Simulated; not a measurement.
# SrO3Fe2, r2SCAN0: a self-consistent calculation at fixed positions

Program: an electronic-structure code (development build), plane waves with its own PAW datasets. The cell is a known structure type with other elements put in, then strained and with its atoms displaced. It was generated, and needn't be a real material.

## Input

Lengths are in Å, energies in eV and positions fractional. Keys for the starting density, mixing and convergence are left out.

```yaml
crystal:
  lattice:
    - [3.161074, -0.011861, -0.033697]
    - [-1.590809, 2.775996, 0.039753]
    - [-0.086019, 0.067513, 8.175452]
  atoms:
    - { symbol: Sr, position: [0.018273, 0.950807, 0.494134] }
    - { symbol: O, position: [0.283609, 0.670452, 0.691312] }
    - { symbol: O, position: [0.721216, 0.376196, 0.353028] }
    - { symbol: O, position: [0.932627, 0.927842, 0.982511] }
    - { symbol: Fe, position: [0.310477, 0.697269, 0.150233], spin: 4.0 }
    - { symbol: Fe, position: [0.629494, 0.28176, 0.811589], spin: -4.0 }
kpoints:
  mp_grid: { grid: [7, 6, 3], shift: [0, 0, 0] }
magnetization:
  spin_polarized: true
scf:
  occupations: { method: gaussian, width: 0.2263 }
hamiltonian:
  pseudopotentials: { kind: paw }
  xc: r2scan0
basis:
  ecutwfc: 500
```

## Result

- Free energy: -14228.9001 eV per cell, -2371.4834 eV per atom (its zero depends on the PAW datasets)
- Energy extrapolated to zero smearing: -14228.9001 eV per cell
- Valence electrons: 60
- k-points at the start of the run: 64
- Spin: collinear
- Total spin moment of the cell: about 0.0 μB

Electrons near each atom are the smooth valence density's integral over a sphere (radii in Å: Sr 1.40, O 0.95, Fe 1.40). The spheres may overlap, only waves up to 11 Å⁻¹ are summed, and the values aren't ionic charges. The spin moments are the program's own, from other spheres that don't overlap.

| Atom | Electrons | Spin moment, μB |
|---|---|---|
| Sr 1 | 8.76 | 0.00 |
| O 2 | 5.84 | -0.13 |
| O 3 | 5.83 | 0.08 |
| O 4 | 5.66 | 0.04 |
| Fe 5 | 14.88 | 3.53 |
| Fe 6 | 15.39 | -3.41 |

Long-wave Fourier components of the smooth valence density, as its integral over the cell times exp(-iG·r), in electrons:

| h k l | d, Å | Re | Im |
|---|---|---|---|
| 0 0 1 | 8.173 | 5.90 | 2.90 |
| 0 0 2 | 4.087 | -7.15 | -0.12 |
| 0 1 0 | 2.770 | -2.91 | 3.44 |
| 1 -1 0 | 2.754 | -11.9 | -4.48 |
| 1 0 0 | 2.737 | -4.98 | -0.78 |
| 0 0 3 | 2.724 | -12.2 | -10.1 |
| 0 1 1 | 2.636 | 11.3 | 4.49 |
| 1 -1 -1 | 2.631 | -12.0 | 3.33 |
| 0 1 -1 | 2.610 | -12.0 | 1.41 |
| 1 0 -1 | 2.603 | 3.59 | 1.83 |
| 1 -1 1 | 2.589 | 4.22 | 3.37 |
| 1 0 1 | 2.587 | -12.3 | -5.14 |
| 1 -1 -2 | 2.312 | -0.74 | -2.57 |
| 0 1 2 | 2.310 | 30.0 | 5.95 |

This state isn't known to be the ground state. A hybrid can settle in a wrong state on a partly filled d or f shell, so these values are doubtful.
